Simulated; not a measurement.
# WBi2, PBE: a self-consistent calculation at fixed positions

Program: an electronic-structure code (development build), plane waves with its own PAW datasets. The cell is a known structure type with other elements put in, then strained and with its atoms displaced. It was generated, and needn't be a real material.

## Input

Lengths are in Å, energies in eV and positions fractional. Keys for the starting density, mixing and convergence are left out.

```yaml
crystal:
  lattice:
    - [0.001146, 3.835239, 0.00178]
    - [3.848021, 0.001146, -0.000356]
    - [1.92502, 1.916009, -4.711186]
  atoms:
    - { symbol: W, position: [0.960566, 0.922698, 0.997323] }
    - { symbol: Bi, position: [0.322221, 0.300164, 0.301961] }
    - { symbol: Bi, position: [0.584395, 0.593675, 0.722729] }
kpoints:
  mp_grid: { grid: [5, 5, 4], shift: [0.5, 0.5, 0.0] }
magnetization:
  spin_polarized: false
scf:
  occupations: { method: fermi_dirac }
  lower_state_search: "off"
hamiltonian:
  pseudopotentials: { kind: paw }
  xc: pbe
basis:
  ecutwfc: 420
```

## Result

- Free energy: -35174.4011 eV per cell, -11724.8004 eV per atom (its zero depends on the PAW datasets)
- Energy extrapolated to zero smearing: -35174.3528 eV per cell
- Valence electrons: 44
- k-points at the start of the run: 51
- Spin: not polarised

Electrons near each atom are the smooth valence density's integral over a sphere (radii in Å: W 1.40, Bi 1.40). The spheres may overlap, only waves up to 11 Å⁻¹ are summed, and the values aren't ionic charges.

| Atom | Electrons |
|---|---|
| W 1 | 12.21 |
| Bi 2 | 12.99 |
| Bi 3 | 13.02 |

Long-wave Fourier components of the smooth valence density, as its integral over the cell times exp(-iG·r), in electrons:

| h k l | d, Å | Re | Im |
|---|---|---|---|
| 0 0 1 | 4.712 | 5.02 | 0.61 |
| 0 1 1 | 3.563 | -3.58 | 1.29 |
| 0 1 0 | 3.562 | -2.91 | 0.42 |
| 1 0 0 | 3.554 | -3.62 | -1.51 |
| 1 0 1 | 3.551 | -1.45 | 0.11 |
| 1 1 1 | 2.717 | 16.7 | 11.8 |
| 1 -1 0 | 2.716 | 20.3 | -2.13 |
| 0 1 2 | 2.434 | 15.6 | 4.70 |
| 0 1 -1 | 2.433 | 15.1 | 6.94 |
| 1 0 -1 | 2.431 | 15.2 | 5.09 |
| 1 0 2 | 2.429 | 16.6 | 3.10 |
| 0 0 2 | 2.356 | -4.94 | 1.75 |
| 1 1 0 | 2.354 | 2.21 | 2.28 |
| 1 -1 -1 | 2.354 | 3.27 | -1.38 |

This state isn't known to be the ground state.
